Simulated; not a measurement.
# LiBa2OsO6, PBE with spin-orbit coupling: a self-consistent calculation at fixed positions

Program: an electronic-structure code (development build), plane waves with its own PAW datasets. The cell is strained, with displaced atoms. It was generated, and needn't be a real material.

## Input

Lengths are in Å, energies in eV and positions fractional. Keys for the starting density, mixing and convergence are left out.

```yaml
crystal:
  lattice:
    - [-0.02311, 4.069309, 4.081059]
    - [4.067301, -0.013419, 4.071367]
    - [4.044213, 4.036529, 0.009669]
  atoms:
    - { symbol: Li, position: [0.49896, 0.496491, 0.501709] }
    - { symbol: Ba, position: [0.248603, 0.247562, 0.253588] }
    - { symbol: Ba, position: [0.747964, 0.764836, 0.745657] }
    - { symbol: Os, position: [0.994215, 0.001967, 0.002719] }
    - { symbol: O, position: [0.757345, 0.22773, 0.245733] }
    - { symbol: O, position: [0.230022, 0.779193, 0.234777] }
    - { symbol: O, position: [0.229802, 0.771197, 0.7666] }
    - { symbol: O, position: [0.77602, 0.227679, 0.767234] }
    - { symbol: O, position: [0.227804, 0.217075, 0.780464] }
    - { symbol: O, position: [0.764775, 0.769325, 0.234978] }
kpoints:
  mp_grid: { grid: [4, 4, 4], shift: [0.5, 0.0, 0.5] }
magnetization:
  noncollinear: true
  spin_orbit: true
scf:
  occupations: { method: gaussian, width: 0.037 }
hamiltonian:
  pseudopotentials: { kind: paw_fr }
  xc: pbe
basis:
  ecutwfc: 420
```

## Result

- Free energy: -26937.4354 eV per cell, -2693.7435 eV per atom (its zero depends on the PAW datasets)
- Energy extrapolated to zero smearing: -26937.4311 eV per cell
- Valence electrons: 75
- k-points at the start of the run: 32
- Spin: spinor wavefunctions, with every site's spin moment under 0.01 μB

Electrons near each atom are the smooth valence density's integral over a sphere (radii in Å: Li 1.40, Ba 1.40, Os 1.40, O 0.95). The spheres may overlap, only waves up to 11 Å⁻¹ are summed, and the values aren't ionic charges.

| Atom | Electrons |
|---|---|
| Li 1 | 2.97 |
| Ba 2 | 7.39 |
| Ba 3 | 7.39 |
| Os 4 | 16.30 |
| O 5 | 5.70 |
| O 6 | 5.70 |
| O 7 | 5.70 |
| O 8 | 5.73 |
| O 9 | 5.75 |
| O 10 | 5.70 |

Long-wave Fourier components of the smooth valence density, as its integral over the cell times exp(-iG·r), in electrons:

| h k l | d, Å | Re | Im |
|---|---|---|---|
| 1 0 0 | 4.720 | 13.5 | 0.45 |
| 0 1 0 | 4.705 | 15.4 | -0.14 |
| 1 1 1 | 4.685 | 13.0 | 0.03 |
| 0 0 1 | 4.670 | 12.8 | -0.33 |
| 1 1 0 | 4.071 | 13.5 | 0.00 |
| 0 1 1 | 4.067 | 13.2 | 0.10 |
| 1 0 1 | 4.059 | 13.4 | 0.08 |
| 1 -1 0 | 2.890 | 8.43 | 0.19 |
| 2 1 1 | 2.881 | 8.32 | 0.93 |
| 1 2 1 | 2.877 | 8.38 | -1.56 |
| 1 0 -1 | 2.877 | 8.20 | -0.88 |
| 0 1 -1 | 2.868 | 8.43 | -0.43 |
| 1 1 2 | 2.857 | 7.96 | 0.26 |
| 1 -1 -1 | 2.461 | 5.55 | 0.34 |

This state isn't known to be the ground state.
